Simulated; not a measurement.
# S6O2N4, a composed functional: a self-consistent calculation at fixed positions

Program: an electronic-structure code (development build), plane waves with its own PAW datasets. The cell is a known structure type with other elements put in, at an estimated volume, with no exact symmetry. It was generated, and needn't be a real material.

## Input

Lengths are in Å, energies in eV and positions fractional. Keys for the starting density, mixing and convergence are left out.

```yaml
crystal:
  lattice:
    - [3.68910447, 4.52909404, 0.00469645]
    - [3.70835028, -4.54497737, 0.16794359]
    - [2.84913194, 0.10572118, -6.45119879]
  atoms:
    - { symbol: S, position: [0.442632, 0.267071, 0.796328] }
    - { symbol: S, position: [0.277507, 0.434057, 0.279901] }
    - { symbol: O, position: [0.212023, 0.171215, 0.986973] }
    - { symbol: O, position: [0.18649, 0.228689, 0.489405] }
    - { symbol: S, position: [0.448369, 0.970472, 0.667032] }
    - { symbol: S, position: [0.967442, 0.439173, 0.176276] }
    - { symbol: "N", position: [0.600078, 0.840658, 0.812279] }
    - { symbol: "N", position: [0.857503, 0.626499, 0.293665] }
    - { symbol: S, position: [0.746887, 0.978513, 0.910144] }
    - { symbol: S, position: [0.984996, 0.745574, 0.401369] }
    - { symbol: "N", position: [0.683176, 0.24565, 0.875824] }
    - { symbol: "N", position: [0.248507, 0.669534, 0.360934] }
kpoints:
  mp_grid: { grid: [4, 3, 3], shift: [0.5, 0.5, 0.5] }
magnetization:
  spin_polarized: false
scf:
  occupations: { method: fermi_dirac }
  lower_state_search: "off"
hamiltonian:
  pseudopotentials: { kind: paw }
  xc: { exchange: rpbe, correlation: lyp }
basis:
  ecutwfc: 420
```

## Result

- Free energy: -8114.6839 eV per cell, -676.2237 eV per atom (its zero depends on the PAW datasets)
- Energy extrapolated to zero smearing: -8114.6839 eV per cell
- Valence electrons: 68
- k-points at the start of the run: 18
- Spin: not polarised

Electrons near each atom are the smooth valence density's integral over a sphere (radii in Å: S 1.32, O 0.95, N 1.02). The spheres may overlap, only waves up to 11 Å⁻¹ are summed, and the values aren't ionic charges.

| Atom | Electrons |
|---|---|
| S 1 | 6.76 |
| S 2 | 6.68 |
| O 3 | 5.81 |
| O 4 | 5.75 |
| S 5 | 5.68 |
| S 6 | 5.80 |
| N 7 | 5.37 |
| N 8 | 5.56 |
| S 9 | 6.61 |
| S 10 | 6.92 |
| N 11 | 5.14 |
| N 12 | 5.20 |

Long-wave Fourier components of the smooth valence density, as its integral over the cell times exp(-iG·r), in electrons:

| h k l | d, Å | Re | Im |
|---|---|---|---|
| 0 0 1 | 6.513 | 1.18 | -0.84 |
| 0 1 0 | 5.506 | 0.54 | -6.04 |
| 1 0 0 | 5.413 | 0.40 | -6.40 |
| 1 0 1 | 5.043 | -12.6 | -9.85 |
| 0 1 1 | 4.966 | 13.2 | 10.4 |
| 1 -1 0 | 4.535 | 0.06 | 0.38 |
| 1 -1 1 | 3.784 | -1.80 | 2.00 |
| 0 1 -1 | 3.712 | -2.24 | -23.7 |
| 1 -1 -1 | 3.662 | 1.80 | 2.35 |
| 1 1 1 | 3.657 | 1.87 | -0.74 |
| 1 0 -1 | 3.625 | 2.53 | 24.1 |
| 1 1 0 | 3.418 | -15.4 | 4.35 |
| 1 0 2 | 3.303 | 3.25 | -7.99 |
| 0 0 2 | 3.256 | -2.84 | 15.6 |

This state isn't known to be the ground state.
